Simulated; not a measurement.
# Si2O6Na4, BLYP: a self-consistent calculation at fixed positions

Program: an electronic-structure code (development build), plane waves with its own PAW datasets. The cell is a known structure type with other elements put in, at an estimated volume, with no exact symmetry. It was generated, and needn't be a real material.

## Input

Lengths are in Å, energies in eV and positions fractional. Keys for the starting density, mixing and convergence are left out.

```yaml
crystal:
  lattice:
    - [0.01568476, 5.96017452, -0.03003728]
    - [4.96257422, -2.96650008, 0.06982307]
    - [-0.05054843, 0.02399931, -4.83094547]
  atoms:
    - { symbol: Si, position: [0.171101, 0.001804, 0.446057] }
    - { symbol: Si, position: [0.832753, 0.982395, 0.917302] }
    - { symbol: O, position: [0.416621, 0.270163, 0.509155] }
    - { symbol: O, position: [0.592656, 0.741265, 0.019358] }
    - { symbol: O, position: [0.169344, 0.763349, 0.499904] }
    - { symbol: O, position: [0.845004, 0.239574, 0.001165] }
    - { symbol: Na, position: [0.499683, 0.347299, 0.999654] }
    - { symbol: Na, position: [0.479124, 0.659637, 0.517538] }
    - { symbol: Na, position: [0.155013, 0.646097, 0.013483] }
    - { symbol: Na, position: [0.820786, 0.325274, 0.499532] }
    - { symbol: O, position: [0.082824, 0.999839, 0.118317] }
    - { symbol: O, position: [0.923642, 0.988398, 0.610969] }
kpoints:
  mp_grid: { grid: [4, 4, 4], shift: [0.0, 0.0, 0.0] }
magnetization:
  spin_polarized: false
scf:
  occupations: { method: tetrahedron }
  lower_state_search: "off"
hamiltonian:
  pseudopotentials: { kind: paw }
  xc: blyp
basis:
  ecutwfc: 420
```

## Result

- Free energy: -10663.8086 eV per cell, -888.6507 eV per atom (its zero depends on the PAW datasets)
- Valence electrons: 80
- k-points at the start of the run: 36
- Spin: not polarised

Electrons near each atom are the smooth valence density's integral over a sphere (radii in Å: Si 1.40, O 0.95, Na 1.40). The spheres may overlap, only waves up to 11 Å⁻¹ are summed, and the values aren't ionic charges.

| Atom | Electrons |
|---|---|
| Si 1 | 8.92 |
| Si 2 | 8.60 |
| O 3 | 5.94 |
| O 4 | 5.96 |
| O 5 | 6.04 |
| O 6 | 5.95 |
| Na 7 | 8.58 |
| Na 8 | 8.60 |
| Na 9 | 8.52 |
| Na 10 | 8.44 |
| O 11 | 5.95 |
| O 12 | 6.07 |

Long-wave Fourier components of the smooth valence density, as the integral over the cell of the density times exp(-iG·r), in electrons:

| h k l | d, Å | Re | Im |
|---|---|---|---|
| 1 0 0 | 5.124 | 0.48 | -0.68 |
| 1 -1 0 | 5.099 | 2.24 | 0.53 |
| 0 1 0 | 4.970 | -1.55 | 0.08 |
| 0 0 1 | 4.830 | -0.27 | -0.09 |
| 1 -1 1 | 3.542 | -2.80 | 2.20 |
| 1 0 -1 | 3.519 | 5.16 | 2.05 |
| 1 0 1 | 3.510 | -2.83 | 0.27 |
| 0 1 -1 | 3.501 | -1.69 | -0.01 |
| 1 -1 -1 | 3.473 | 4.78 | 0.15 |
| 0 1 1 | 3.427 | -0.89 | -0.13 |
| 2 -1 0 | 2.980 | -25.0 | -0.72 |
| 1 1 0 | 2.902 | 26.7 | 1.36 |
| 1 -2 0 | 2.889 | 23.2 | -0.58 |
| 2 0 0 | 2.562 | 9.84 | 0.63 |

This state isn't known to be the ground state.
